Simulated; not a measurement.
# C3Mo2Ho2, PBE: a self-consistent calculation at fixed positions

Program: an electronic-structure code (development build), plane waves with its own PAW datasets. The cell is strained, with displaced atoms. It was generated, and needn't be a real material.

## Input

Lengths are in Å, energies in eV and positions fractional. Keys for the starting density, mixing and convergence are left out.

```yaml
crystal:
  lattice:
    - [0.004315, 3.384444, -0.037991]
    - [5.964128, -1.684674, -0.015301]
    - [2.172226, 0.062935, -5.31847]
  atoms:
    - { symbol: C, position: [0.825712, 0.517308, 0.740091] }
    - { symbol: C, position: [0.25386, 0.553914, 0.261371] }
    - { symbol: C, position: [0.039378, 0.998351, 0.976714] }
    - { symbol: Mo, position: [0.181717, 0.294603, 0.673787] }
    - { symbol: Mo, position: [0.851731, 0.725356, 0.298457] }
    - { symbol: Ho, position: [0.282427, 0.763858, 0.850058] }
    - { symbol: Ho, position: [0.611459, 0.243558, 0.157039] }
kpoints:
  mp_grid: { grid: [6, 3, 4], shift: [0.0, 0.0, 0.5] }
magnetization:
  spin_polarized: false
scf:
  occupations: { method: fermi_dirac }
  lower_state_search: "off"
hamiltonian:
  pseudopotentials: { kind: paw }
  xc: pbe
basis:
  ecutwfc: 420
```

## Result

- Free energy: -33298.0214 eV per cell, -4756.8602 eV per atom (its zero depends on the PAW datasets)
- Energy extrapolated to zero smearing: -33297.4011 eV per cell
- Valence electrons: 82
- k-points at the start of the run: 36
- Spin: not polarised

Electrons near each atom are the smooth valence density's integral over a sphere (radii in Å: C 1.06, Mo 1.40, Ho 1.40). The spheres may overlap, only waves up to 11 Å⁻¹ are summed, and the values aren't ionic charges.

| Atom | Electrons |
|---|---|
| C 1 | 3.77 |
| C 2 | 3.96 |
| C 3 | 4.07 |
| Mo 4 | 12.81 |
| Mo 5 | 13.14 |
| Ho 6 | 19.43 |
| Ho 7 | 19.06 |

Long-wave Fourier components of the smooth valence density, as the integral over the cell of the density times exp(-iG·r), in electrons:

| h k l | d, Å | Re | Im |
|---|---|---|---|
| 0 1 0 | 5.510 | -5.92 | 1.86 |
| 0 0 1 | 5.305 | 14.7 | -0.64 |
| 0 1 1 | 4.866 | -1.20 | 2.05 |
| 0 1 -1 | 3.249 | 13.3 | 1.74 |
| 1 -1 0 | 3.240 | -10.9 | -10.1 |
| 1 0 0 | 3.229 | -1.65 | -6.60 |
| 0 2 1 | 2.951 | -17.5 | 2.26 |
| 1 0 1 | 2.938 | 17.5 | 4.13 |
| 1 -1 -1 | 2.885 | -0.21 | -2.82 |
| 0 1 2 | 2.856 | -26.1 | 0.47 |
| 0 2 0 | 2.755 | -31.8 | 0.91 |
| 1 -1 1 | 2.660 | -26.9 | -8.15 |
| 0 0 2 | 2.652 | -20.0 | -0.58 |
| 1 0 -1 | 2.608 | -30.0 | -7.74 |

This state isn't known to be the ground state. Spin polarisation was switched off, and a magnetic state may lie much lower.
